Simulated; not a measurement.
# SrGaHSi, PBE: a self-consistent calculation at fixed positions

Program: an electronic-structure code (development build), plane waves with its own PAW datasets. The cell matches entry 4124020 of the Crystallography Open Database, at 1.019 times its volume per atom.

## Input

Lengths are in Å, energies in eV and positions fractional. Keys for the starting density, mixing and convergence are left out.

```yaml
crystal:
  lattice:
    - [2.107501, 3.650298, 0.0]
    - [-2.107501, 3.650298, 0.0]
    - [0.0, 0.0, 5.034634]
  atoms:
    - { symbol: Sr, position: [0.0, 0.0, 0.0] }
    - { symbol: Ga, position: [0.6667, 0.6666, 0.5494] }
    - { symbol: H, position: [0.6667, 0.6666, 0.9031] }
    - { symbol: Si, position: [0.3333, 0.3334, 0.4444] }
kpoints:
  mp_grid: { grid: [5, 5, 4], shift: [0.0, 0.0, 0.5] }
magnetization:
  spin_polarized: false
scf:
  occupations: { method: fermi_dirac }
  lower_state_search: "off"
hamiltonian:
  pseudopotentials: { kind: paw }
  xc: pbe
basis:
  ecutwfc: 420
```

## Result

- Free energy: -7980.5463 eV per cell, -1995.1366 eV per atom (its zero depends on the PAW datasets)
- Energy extrapolated to zero smearing: -7980.5452 eV per cell
- Valence electrons: 28
- k-points at the start of the run: 30
- Spin: not polarised

Electrons near each atom are the smooth valence density's integral over a sphere (radii in Å: Sr 1.40, Ga 1.40, H 0.66, Si 1.40). The spheres may overlap, only waves up to 11 Å⁻¹ are summed, and the values aren't ionic charges.

| Atom | Electrons |
|---|---|
| Sr 1 | 8.03 |
| Ga 2 | 12.22 |
| H 3 | 0.67 |
| Si 4 | 3.30 |

Long-wave Fourier components of the smooth valence density, as its integral over the cell times exp(-iG·r), in electrons:

| h k l | d, Å | Re | Im |
|---|---|---|---|
| 0 0 1 | 5.035 | -5.17 | 3.01 |
| 0 1 0 | 3.650 | -0.68 | 7.81 |
| 1 1 0 | 3.650 | -0.67 | -7.82 |
| 1 0 0 | 3.650 | -0.67 | 7.82 |
| 0 1 1 | 2.955 | 5.94 | -7.46 |
| 0 1 -1 | 2.955 | 12.1 | -4.69 |
| 1 1 1 | 2.955 | 12.1 | 4.69 |
| 1 1 -1 | 2.955 | 5.93 | 7.46 |
| 1 0 1 | 2.955 | 5.93 | -7.46 |
| 1 0 -1 | 2.955 | 12.1 | -4.69 |
| 0 0 2 | 2.517 | 10.9 | -3.86 |
| 1 2 0 | 2.107 | 10.4 | 0.00 |
| 1 -1 0 | 2.107 | 10.4 | 0.00 |
| 2 1 0 | 2.107 | 10.4 | 0.00 |

This state isn't known to be the ground state.
